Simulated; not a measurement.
# Cr5S10Li5Nb3Mn3Ge3, a composed functional: a self-consistent calculation at fixed positions

Program: an electronic-structure code (development build), plane waves with its own PAW datasets. The cell is a stack of two films. It was generated, and needn't be a real material.

## Input

Lengths are in Å, energies in eV and positions fractional. Keys for the starting density, mixing and convergence are left out.

```yaml
crystal:
  lattice:
    - [6.687486, 0.03547, 0.14526]
    - [-0.445126, -3.455093, 0.003438]
    - [0.422961, -0.071483, 19.700362]
  atoms:
    - { symbol: Cr, position: [0.750712, 0.152601, 0.032191] }
    - { symbol: Cr, position: [0.568561, 0.562434, 0.167003] }
    - { symbol: Cr, position: [0.390366, 0.936428, 0.293127] }
    - { symbol: Cr, position: [0.166893, 0.403558, 0.427981] }
    - { symbol: Cr, position: [0.983563, 0.803622, 0.566558] }
    - { symbol: S, position: [0.880299, 0.710939, 0.104598] }
    - { symbol: S, position: [0.692633, 0.188805, 0.233763] }
    - { symbol: S, position: [0.516304, 0.552827, 0.367457] }
    - { symbol: S, position: [0.28963, 0.910764, 0.506048] }
    - { symbol: S, position: [0.064078, 0.298385, 0.650773] }
    - { symbol: S, position: [0.479277, 0.041932, 0.090763] }
    - { symbol: S, position: [0.267593, 0.418317, 0.218612] }
    - { symbol: S, position: [0.060416, 0.856938, 0.359726] }
    - { symbol: S, position: [0.846382, 0.202513, 0.495495] }
    - { symbol: S, position: [0.66794, 0.624446, 0.622417] }
    - { symbol: Li, position: [0.160842, 0.424461, 0.092281] }
    - { symbol: Li, position: [0.9525, 0.812126, 0.235402] }
    - { symbol: Li, position: [0.763291, 0.157874, 0.366339] }
    - { symbol: Li, position: [0.586983, 0.580605, 0.501499] }
    - { symbol: Li, position: [0.362122, 0.945542, 0.634531] }
    - { symbol: Nb, position: [0.262058, 0.126885, 0.744393] }
    - { symbol: Nb, position: [0.916207, 0.109176, 0.85548] }
    - { symbol: Nb, position: [0.390861, 0.130819, 0.917617] }
    - { symbol: Mn, position: [0.935942, 0.605449, 0.733959] }
    - { symbol: Mn, position: [0.064041, 0.606301, 0.960455] }
    - { symbol: Mn, position: [0.5662, 0.684209, 0.810369] }
    - { symbol: Ge, position: [0.69249, 0.611876, 0.939378] }
    - { symbol: Ge, position: [0.193077, 0.631092, 0.839806] }
    - { symbol: Ge, position: [0.697214, 0.08313, 0.739174] }
kpoints:
  mp_grid: { grid: [3, 5, 1], shift: [0.5, 0.0, 0.0] }
magnetization:
  spin_polarized: false
scf:
  occupations: { method: fermi_dirac, width: 0.0152 }
  lower_state_search: "off"
hamiltonian:
  pseudopotentials: { kind: paw }
  xc: { exchange: { rpw86: 0.45, pbe: 0.55 }, correlation: vwn5 }
basis:
  ecutwfc: 420
```

## Result

- Free energy: -66062.0571 eV per cell, -2278.0020 eV per atom (its zero depends on the PAW datasets)
- Energy extrapolated to zero smearing: -66062.0398 eV per cell
- Valence electrons: 271
- k-points at the start of the run: 8
- Spin: not polarised

Electrons near each atom are the smooth valence density's integral over a sphere (radii in Å: Cr 1.40, S 1.32, Li 1.40, Nb 1.40, Mn 1.40, Ge 1.40). The spheres may overlap, only waves up to 11 Å⁻¹ are summed, and the values aren't ionic charges.

| Atom | Electrons |
|---|---|
| Cr 1 | 13.66 |
| Cr 2 | 13.89 |
| Cr 3 | 13.48 |
| Cr 4 | 13.39 |
| Cr 5 | 13.55 |
| S 6 | 5.51 |
| S 7 | 5.64 |
| S 8 | 5.50 |
| S 9 | 5.49 |
| S 10 | 5.69 |
| S 11 | 5.62 |
| S 12 | 5.55 |
| S 13 | 5.53 |
| S 14 | 5.49 |
| S 15 | 5.37 |
| Li 16 | 2.78 |
| Li 17 | 2.81 |
| Li 18 | 2.97 |
| Li 19 | 2.92 |
| Li 20 | 2.98 |
| Nb 21 | 11.50 |
| Nb 22 | 11.43 |
| Nb 23 | 11.28 |
| Mn 24 | 14.99 |
| Mn 25 | 14.44 |
| Mn 26 | 14.92 |
| Ge 27 | 13.36 |
| Ge 28 | 13.69 |
| Ge 29 | 13.58 |

Long-wave Fourier components of the smooth valence density, as its integral over the cell times exp(-iG·r), in electrons:

| h k l | d, Å | Re | Im |
|---|---|---|---|
| 0 0 1 | 19.686 | 28.0 | 40.6 |
| 0 0 2 | 9.843 | -17.1 | 28.8 |
| 1 0 0 | 6.623 | 6.30 | 8.70 |
| 0 0 3 | 6.562 | -11.5 | -3.79 |
| 1 0 1 | 6.362 | -25.1 | 47.5 |
| 1 0 -1 | 6.196 | -6.82 | -4.76 |
| 1 0 2 | 5.610 | 48.7 | 2.80 |
| 1 0 -2 | 5.387 | -1.25 | 5.48 |
| 0 0 4 | 4.921 | 15.5 | 3.39 |
| 1 0 3 | 4.767 | 16.1 | 3.54 |
| 1 0 -3 | 4.563 | 1.30 | 9.32 |
| 1 0 4 | 4.036 | 7.09 | 15.6 |
| 0 0 5 | 3.937 | 3.32 | 24.6 |
| 1 0 -4 | 3.870 | 0.63 | 10.2 |

This state isn't known to be the ground state.
